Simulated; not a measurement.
# Sb6K4, PBE: a self-consistent calculation at fixed positions

Program: an electronic-structure code (development build), plane waves with its own PAW datasets. The cell is a known structure type with other elements put in, then strained and with its atoms displaced. It was generated, and needn't be a real material.

## Input

Lengths are in Å, energies in eV and positions fractional. Keys for the starting density, mixing and convergence are left out.

```yaml
crystal:
  lattice:
    - [3.80765, 5.153499, -0.006928]
    - [3.936279, -5.248561, 0.033503]
    - [-0.026661, 0.029977, -7.773662]
  atoms:
    - { symbol: Sb, position: [0.066745, 0.390128, 0.982341] }
    - { symbol: Sb, position: [0.899375, 0.640352, 0.478034] }
    - { symbol: Sb, position: [0.566451, 0.924516, 0.004958] }
    - { symbol: Sb, position: [0.374483, 0.067544, 0.531116] }
    - { symbol: K, position: [0.564788, 0.423876, 0.164081] }
    - { symbol: K, position: [0.391215, 0.555019, 0.664395] }
    - { symbol: K, position: [0.082268, 0.887006, 0.866407] }
    - { symbol: K, position: [0.903596, 0.086088, 0.366593] }
    - { symbol: Sb, position: [0.795037, 0.218837, 0.818924] }
    - { symbol: Sb, position: [0.185838, 0.788123, 0.302635] }
kpoints:
  mp_grid: { grid: [3, 3, 3], shift: [0.0, 0.5, 0.0] }
magnetization:
  spin_polarized: false
scf:
  occupations: { method: fermi_dirac }
  lower_state_search: "off"
hamiltonian:
  pseudopotentials: { kind: paw }
  xc: pbe
basis:
  ecutwfc: 420
```

## Result

- Free energy: -45052.9483 eV per cell, -4505.2948 eV per atom (its zero depends on the PAW datasets)
- Energy extrapolated to zero smearing: -45052.8345 eV per cell
- Valence electrons: 126
- k-points at the start of the run: 14
- Spin: not polarised

Electrons near each atom are the smooth valence density's integral over a sphere (radii in Å: Sb 1.40, K 1.40). The spheres may overlap, only waves up to 11 Å⁻¹ are summed, and the values aren't ionic charges.

| Atom | Electrons |
|---|---|
| Sb 1 | 13.58 |
| Sb 2 | 13.46 |
| Sb 3 | 13.24 |
| Sb 4 | 13.20 |
| K 5 | 7.87 |
| K 6 | 7.89 |
| K 7 | 7.93 |
| K 8 | 7.93 |
| Sb 9 | 13.62 |
| Sb 10 | 13.51 |

Long-wave Fourier components of the smooth valence density, as its integral over the cell times exp(-iG·r), in electrons:

| h k l | d, Å | Re | Im |
|---|---|---|---|
| 0 0 1 | 7.773 | 1.61 | 1.37 |
| 0 1 0 | 6.285 | 9.27 | 2.39 |
| 1 0 0 | 6.138 | 9.94 | -2.27 |
| 1 -1 0 | 5.200 | -25.5 | -4.50 |
| 0 1 -1 | 4.911 | -16.1 | -13.0 |
| 0 1 1 | 4.863 | 12.2 | -12.1 |
| 1 0 -1 | 4.819 | 4.08 | 10.0 |
| 1 0 1 | 4.815 | -7.63 | 6.58 |
| 1 -1 1 | 4.337 | -20.5 | 29.1 |
| 1 -1 -1 | 4.307 | 2.73 | 34.1 |
| 0 0 2 | 3.887 | 19.0 | 16.6 |
| 1 1 0 | 3.871 | 3.54 | 0.16 |
| 1 1 -1 | 3.474 | -1.58 | -1.47 |
| 1 1 1 | 3.456 | 2.15 | -5.10 |

This state isn't known to be the ground state.
